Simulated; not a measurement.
# Ce8P8, a composed functional: a self-consistent calculation at fixed positions

Program: an electronic-structure code (development build), plane waves with its own PAW datasets. The cell is a slab in vacuum. It was generated, and needn't be a real material.

## Input

Lengths are in Å, energies in eV and positions fractional. Keys for the starting density, mixing and convergence are left out.

```yaml
crystal:
  lattice:
    - [4.205947, 0.0, 0.0]
    - [0.178208, -4.289564, 0.0]
    - [0.0, 0.0, 37.72463824]
  atoms:
    - { symbol: Ce, position: [0.258114, 0.767656, 0.22592619] }
    - { symbol: Ce, position: [0.769897, 0.257021, 0.30199502] }
    - { symbol: Ce, position: [0.273199, 0.779668, 0.38373143] }
    - { symbol: Ce, position: [0.778056, 0.274943, 0.46047349] }
    - { symbol: Ce, position: [0.296791, 0.802393, 0.5405865] }
    - { symbol: Ce, position: [0.770709, 0.326883, 0.61758544] }
    - { symbol: Ce, position: [0.298524, 0.827045, 0.69620205] }
    - { symbol: Ce, position: [0.820693, 0.348517, 0.77468306] }
    - { symbol: P, position: [0.755828, 0.251465, 0.22531694] }
    - { symbol: P, position: [0.273735, 0.774875, 0.30393069] }
    - { symbol: P, position: [0.760537, 0.297729, 0.38265998] }
    - { symbol: P, position: [0.269148, 0.803653, 0.46385112] }
    - { symbol: P, position: [0.779586, 0.270494, 0.53943579] }
    - { symbol: P, position: [0.298644, 0.810136, 0.61737249] }
    - { symbol: P, position: [0.792257, 0.32677, 0.69576373] }
    - { symbol: P, position: [0.313283, 0.82429, 0.77435743] }
kpoints:
  mp_grid: { grid: [4, 4, 1], shift: [0.5, 0.0, 0.0] }
magnetization:
  spin_polarized: false
scf:
  occupations: { method: fermi_dirac }
  lower_state_search: "off"
hamiltonian:
  pseudopotentials: { kind: paw }
  xc: { exchange: { b88: 0.23, pbe: 0.77 }, correlation: pbe }
efield:
  axis: 3
  dipole_correction: true
basis:
  ecutwfc: 420
```

## Result

- Free energy: -58724.1392 eV per cell, -3670.2587 eV per atom (its zero depends on the PAW datasets)
- Energy extrapolated to zero smearing: -58723.2015 eV per cell
- Valence electrons: 136
- k-points at the start of the run: 8
- Spin: not polarised

Electrons near each atom are the smooth valence density's integral over a sphere (radii in Å: Ce 1.40, P 1.39). The spheres may overlap, only waves up to 11 Å⁻¹ are summed, and the values aren't ionic charges.

| Atom | Electrons |
|---|---|
| Ce 1 | 9.25 |
| Ce 2 | 9.25 |
| Ce 3 | 9.25 |
| Ce 4 | 9.26 |
| Ce 5 | 9.27 |
| Ce 6 | 9.27 |
| Ce 7 | 9.25 |
| Ce 8 | 9.25 |
| P 9 | 4.47 |
| P 10 | 4.51 |
| P 11 | 4.50 |
| P 12 | 4.52 |
| P 13 | 4.51 |
| P 14 | 4.53 |
| P 15 | 4.51 |
| P 16 | 4.45 |

Long-wave Fourier components of the smooth valence density, as the integral over the cell of the density times exp(-iG·r), in electrons:

| h k l | d, Å | Re | Im |
|---|---|---|---|
| 0 0 1 | 37.725 | -63.8 | 0.20 |
| 0 0 2 | 18.862 | -25.1 | -0.49 |
| 0 0 3 | 12.575 | 8.27 | 0.61 |
| 0 0 4 | 9.431 | 19.0 | 0.00 |
| 0 0 5 | 7.545 | 6.64 | -0.80 |
| 0 0 6 | 6.287 | -10.7 | 0.43 |
| 0 0 7 | 5.389 | -10.6 | 0.78 |
| 0 0 8 | 4.716 | -0.46 | -0.88 |
| 0 1 0 | 4.290 | 0.25 | 0.60 |
| 0 1 1 | 4.262 | 0.90 | -2.84 |
| 0 1 -1 | 4.262 | -3.82 | 3.13 |
| 1 0 0 | 4.202 | -0.85 | 0.09 |
| 0 0 9 | 4.192 | 10.7 | -0.38 |
| 0 1 2 | 4.183 | 4.58 | -1.14 |

This state isn't known to be the ground state. Spin polarisation was switched off, and a magnetic state may lie much lower.
